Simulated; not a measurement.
# Nb8O24K8, PBE +U: a self-consistent calculation at fixed positions

Program: an electronic-structure code (development build), plane waves with its own PAW datasets. The cell is a crystal's, with a point defect. It was generated, and needn't be a real material.

## Input

Lengths are in Å, energies in eV and positions fractional. Keys for the starting density, mixing and convergence are left out.

```yaml
crystal:
  lattice:
    - [8.14478254, 0.0, 0.0]
    - [0.0, 8.14478254, 0.0]
    - [0.0, 0.0, 8.14478254]
  atoms:
    - { symbol: Nb, position: [0.0, 0.0, 0.0], spin: 1.0 }
    - { symbol: Nb, position: [0.0, 0.0, 0.5] }
    - { symbol: Nb, position: [0.0, 0.5, 0.0] }
    - { symbol: Nb, position: [0.0, 0.5, 0.5] }
    - { symbol: Nb, position: [0.5, 0.0, 0.0] }
    - { symbol: Nb, position: [0.5, 0.0, 0.5] }
    - { symbol: Nb, position: [0.5, 0.5, 0.0] }
    - { symbol: Nb, position: [0.5, 0.5, 0.5] }
    - { symbol: O, position: [0.2644828, 0.0, 0.0] }
    - { symbol: O, position: [0.25, 0.0, 0.5] }
    - { symbol: O, position: [0.25, 0.5, 0.0] }
    - { symbol: O, position: [0.25, 0.5, 0.5] }
    - { symbol: O, position: [0.7355172, 0.0, 0.0] }
    - { symbol: O, position: [0.75, 0.0, 0.5] }
    - { symbol: O, position: [0.75, 0.5, 0.0] }
    - { symbol: O, position: [0.75, 0.5, 0.5] }
    - { symbol: O, position: [0.0, 0.2644828, 0.0] }
    - { symbol: O, position: [0.0, 0.25, 0.5] }
    - { symbol: O, position: [0.0, 0.7355172, 0.0] }
    - { symbol: O, position: [0.0, 0.75, 0.5] }
    - { symbol: O, position: [0.5, 0.25, 0.0] }
    - { symbol: O, position: [0.5, 0.25, 0.5] }
    - { symbol: O, position: [0.5, 0.75, 0.0] }
    - { symbol: O, position: [0.5, 0.75, 0.5] }
    - { symbol: O, position: [0.0, 0.0, 0.2644828] }
    - { symbol: O, position: [0.0, 0.0, 0.7355172] }
    - { symbol: O, position: [0.0, 0.5, 0.25] }
    - { symbol: O, position: [0.0, 0.5, 0.75] }
    - { symbol: O, position: [0.5, 0.0, 0.25] }
    - { symbol: O, position: [0.5, 0.0, 0.75] }
    - { symbol: O, position: [0.5, 0.5, 0.25] }
    - { symbol: O, position: [0.5, 0.5, 0.75] }
    - { symbol: K, position: [0.25, 0.25, 0.25] }
    - { symbol: K, position: [0.25, 0.25, 0.75] }
    - { symbol: K, position: [0.25, 0.75, 0.25] }
    - { symbol: K, position: [0.25, 0.75, 0.75] }
    - { symbol: K, position: [0.75, 0.25, 0.25] }
    - { symbol: K, position: [0.75, 0.25, 0.75] }
    - { symbol: K, position: [0.75, 0.75, 0.25] }
    - { symbol: K, position: [0.75, 0.75, 0.75] }
kpoints:
  mp_grid: { grid: [3, 3, 3], shift: [0.5, 0.5, 0.5] }
magnetization:
  spin_polarized: true
scf:
  occupations: { method: fermi_dirac }
hamiltonian:
  pseudopotentials: { kind: paw }
  xc: pbe
  hubbard:
    projectors: all-electron-ortho-atomic
    sites: [{ species: Nb, l: d, u_eff: 5.05 }]
basis:
  ecutwfc: 420
total_charge: -1
```

## Result

- Free energy: -62326.9361 eV per cell, -1558.1734 eV per atom (its zero depends on the PAW datasets)
- Energy extrapolated to zero smearing: -62326.9355 eV per cell
- Valence electrons: 321
- k-points at the start of the run: 14 (the crystal's symmetry wasn't imposed)
- Spin: collinear

Electrons near each atom are the smooth valence density's integral over a sphere (radii in Å: Nb 1.40, O 0.95, K 1.40). The spheres may overlap, only waves up to 11 Å⁻¹ are summed, and the values aren't ionic charges. The spin moments are the program's own, from other spheres that don't overlap.

| Atom | Electrons | Spin moment, μB |
|---|---|---|
| Nb 1 | 11.14 | 0.55 |
| Nb 2 | 11.90 | 0.01 |
| Nb 3 | 11.90 | 0.01 |
| Nb 4 | 11.58 | 0.00 |
| Nb 5 | 11.91 | 0.03 |
| Nb 6 | 11.58 | 0.01 |
| Nb 7 | 11.58 | 0.01 |
| Nb 8 | 11.57 | 0.00 |
| O 9 | 5.76 | -0.01 |
| O 10 | 5.75 | 0.00 |
| O 11 | 5.75 | 0.00 |
| O 12 | 5.75 | 0.00 |
| O 13 | 5.76 | -0.01 |
| O 14 | 5.75 | 0.00 |
| O 15 | 5.75 | 0.00 |
| O 16 | 5.75 | 0.00 |
| O 17 | 5.77 | -0.01 |
| O 18 | 5.75 | 0.00 |
| O 19 | 5.77 | -0.01 |
| O 20 | 5.75 | 0.00 |
| O 21 | 5.75 | 0.00 |
| O 22 | 5.75 | 0.00 |
| O 23 | 5.75 | 0.00 |
| O 24 | 5.75 | 0.00 |
| O 25 | 5.77 | -0.01 |
| O 26 | 5.77 | -0.01 |
| O 27 | 5.75 | 0.00 |
| O 28 | 5.75 | 0.00 |
| O 29 | 5.75 | 0.00 |
| O 30 | 5.75 | 0.00 |
| O 31 | 5.75 | 0.00 |
| O 32 | 5.75 | 0.00 |
| K 33 | 7.91 | 0.00 |
| K 34 | 7.91 | 0.00 |
| K 35 | 7.91 | 0.00 |
| K 36 | 7.91 | 0.00 |
| K 37 | 7.91 | 0.00 |
| K 38 | 7.91 | 0.00 |
| K 39 | 7.91 | 0.00 |
| K 40 | 7.91 | 0.00 |

Long-wave Fourier components of the smooth valence density, as its integral over the cell times exp(-iG·r), in electrons:

| h k l | d, Å | Re | Im |
|---|---|---|---|
| 0 0 1 | 8.145 | -0.99 | 0.00 |
| 0 1 0 | 8.145 | -0.99 | 0.00 |
| 1 0 0 | 8.145 | -1.04 | 0.00 |
| 0 1 1 | 5.759 | -2.05 | 0.00 |
| 0 1 -1 | 5.759 | -2.11 | 0.00 |
| 1 0 1 | 5.759 | -2.10 | 0.00 |
| 1 0 -1 | 5.759 | -2.10 | 0.00 |
| 1 1 0 | 5.759 | -2.10 | 0.00 |
| 1 -1 0 | 5.759 | -2.10 | 0.00 |
| 1 1 1 | 4.702 | -2.98 | 0.00 |
| 1 1 -1 | 4.702 | -3.02 | 0.00 |
| 1 -1 1 | 4.702 | -3.02 | 0.00 |
| 1 -1 -1 | 4.702 | -2.98 | 0.00 |
| 0 0 2 | 4.072 | 59.4 | 0.00 |

This state isn't known to be the ground state.
